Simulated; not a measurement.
# Ti2O4, PBE: a self-consistent calculation at fixed positions

Program: an electronic-structure code (development build), plane waves with its own PAW datasets. The cell matches entry 1530151 of the Crystallography Open Database, at 1.000 times its volume per atom.

## Input

Lengths are in Å, energies in eV and positions fractional. Keys for the starting density, mixing and convergence are left out.

```yaml
crystal:
  lattice:
    - [-1.89, 1.89, 4.755]
    - [1.89, -1.89, 4.755]
    - [1.89, 1.89, -4.755]
  atoms:
    - { symbol: Ti, position: [0.0, 0.0, 0.0] }
    - { symbol: Ti, position: [0.75, 0.25, 0.5] }
    - { symbol: O, position: [0.1775, 0.1775, 0.0] }
    - { symbol: O, position: [0.9275, 0.4275, 0.5] }
    - { symbol: O, position: [0.5725, 0.0725, 0.5] }
    - { symbol: O, position: [0.8225, 0.8225, 0.0] }
kpoints:
  mp_grid: { grid: [5, 5, 7], shift: [0.0, 0.0, 0.0] }
magnetization:
  spin_polarized: false
scf:
  occupations: { method: gaussian, width: 0.1021 }
  lower_state_search: "off"
hamiltonian:
  pseudopotentials: { kind: paw }
  xc: pbe
total_charge: -1
basis:
  ecutwfc: 420
```

## Result

- Free energy: -7261.8765 eV per cell, -1210.3128 eV per atom (its zero depends on the PAW datasets)
- Energy extrapolated to zero smearing: -7261.8652 eV per cell
- Valence electrons: 49
- k-points at the start of the run: 54
- Spin: not polarised

Electrons near each atom are the smooth valence density's integral over a sphere (radii in Å: Ti 1.40, O 0.95). The spheres may overlap, only waves up to 11 Å⁻¹ are summed, and the values aren't ionic charges.

| Atom | Electrons |
|---|---|
| Ti 1 | 13.32 |
| Ti 2 | 13.32 |
| O 3 | 5.97 |
| O 4 | 5.97 |
| O 5 | 5.97 |
| O 6 | 5.97 |

Long-wave Fourier components of the smooth valence density, as its integral over the cell times exp(-iG·r), in electrons:

| h k l | d, Å | Re | Im |
|---|---|---|---|
| 1 0 -1 | 3.513 | 12.5 | -12.5 |
| 0 1 0 | 3.513 | 12.5 | -12.5 |
| 0 1 -1 | 3.513 | 12.5 | 12.5 |
| 1 0 0 | 3.513 | 12.5 | 12.5 |
| 2 1 -2 | 2.429 | -1.54 | -1.54 |
| 1 2 -2 | 2.429 | -1.54 | 1.54 |
| 1 2 -1 | 2.429 | -1.54 | -1.54 |
| 2 1 -1 | 2.429 | -1.54 | 1.54 |
| 2 2 -2 | 2.377 | 8.13 | 0.00 |
| 2 0 -1 | 2.330 | 2.58 | 0.00 |
| 0 2 -1 | 2.330 | 2.58 | 0.00 |
| 1 1 0 | 2.330 | 2.58 | 0.00 |
| 1 1 -2 | 2.330 | 2.58 | 0.00 |
| 1 -1 1 | 1.890 | 20.5 | 0.00 |

This state isn't known to be the ground state.
